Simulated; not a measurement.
# Mn2S4Cs4, a composed functional: a self-consistent calculation at fixed positions

Program: an electronic-structure code (development build), plane waves with its own PAW datasets. The cell is strained, with displaced atoms. It was generated, and needn't be a real material.

## Input

Lengths are in Å, energies in eV and positions fractional. Keys for the starting density, mixing and convergence are left out.

```yaml
crystal:
  lattice:
    - [-0.022347, -0.013083, 6.295233]
    - [7.48124, -0.029294, -0.026441]
    - [3.725196, 6.809573, -3.174892]
  atoms:
    - { symbol: Mn, position: [0.281484, 0.953822, 0.050345] }
    - { symbol: Mn, position: [0.75739, 0.971643, 0.015913] }
    - { symbol: S, position: [0.828072, 0.320486, 0.751111] }
    - { symbol: S, position: [0.107699, 0.761221, 0.13882] }
    - { symbol: S, position: [0.588174, 0.090474, 0.179657] }
    - { symbol: S, position: [0.430036, 0.923141, 0.789989] }
    - { symbol: Cs, position: [0.124879, 0.188693, 0.29928] }
    - { symbol: Cs, position: [0.790038, 0.854281, 0.665343] }
    - { symbol: Cs, position: [0.381617, 0.483296, 0.68062] }
    - { symbol: Cs, position: [0.653297, 0.490692, 0.325237] }
kpoints:
  mp_grid: { grid: [3, 3, 3], shift: [0.0, 0.5, 0.0] }
magnetization:
  spin_polarized: false
scf:
  occupations: { method: fermi_dirac }
  lower_state_search: "off"
hamiltonian:
  pseudopotentials: { kind: paw }
  xc: { exchange: { b88: 0.71, slater: 0.29 }, correlation: vwn5 }
basis:
  ecutwfc: 420
```

## Result

- Free energy: -34183.2146 eV per cell, -3418.3215 eV per atom (its zero depends on the PAW datasets)
- Energy extrapolated to zero smearing: -34183.0559 eV per cell
- Valence electrons: 90
- k-points at the start of the run: 14
- Spin: not polarised

Electrons near each atom are the smooth valence density's integral over a sphere (radii in Å: Mn 1.40, S 1.32, Cs 1.40). The spheres may overlap, only waves up to 11 Å⁻¹ are summed, and the values aren't ionic charges.

| Atom | Electrons |
|---|---|
| Mn 1 | 14.91 |
| Mn 2 | 14.35 |
| S 3 | 5.29 |
| S 4 | 5.90 |
| S 5 | 5.36 |
| S 6 | 5.30 |
| Cs 7 | 6.71 |
| Cs 8 | 6.74 |
| Cs 9 | 6.75 |
| Cs 10 | 6.74 |

Long-wave Fourier components of the smooth valence density, as its integral over the cell times exp(-iG·r), in electrons:

| h k l | d, Å | Re | Im |
|---|---|---|---|
| 0 0 1 | 6.817 | 22.0 | -4.38 |
| 0 1 0 | 6.580 | 26.8 | 4.35 |
| 0 1 1 | 6.537 | 27.1 | 2.04 |
| 1 0 -1 | 5.724 | 5.30 | 1.36 |
| 1 0 0 | 5.706 | -6.77 | 4.70 |
| 1 -1 -1 | 4.834 | -2.32 | -1.35 |
| 1 1 0 | 4.800 | 2.16 | -0.99 |
| 1 -1 0 | 3.947 | -2.22 | 0.74 |
| 1 1 -1 | 3.940 | 3.93 | 3.67 |
| 1 -1 -2 | 3.940 | 0.37 | -2.51 |
| 1 1 1 | 3.910 | -5.21 | 1.36 |
| 0 1 -1 | 3.898 | 29.5 | 12.7 |
| 0 1 2 | 3.871 | 29.0 | -2.36 |
| 0 2 1 | 3.740 | 3.79 | 6.97 |

This state isn't known to be the ground state.
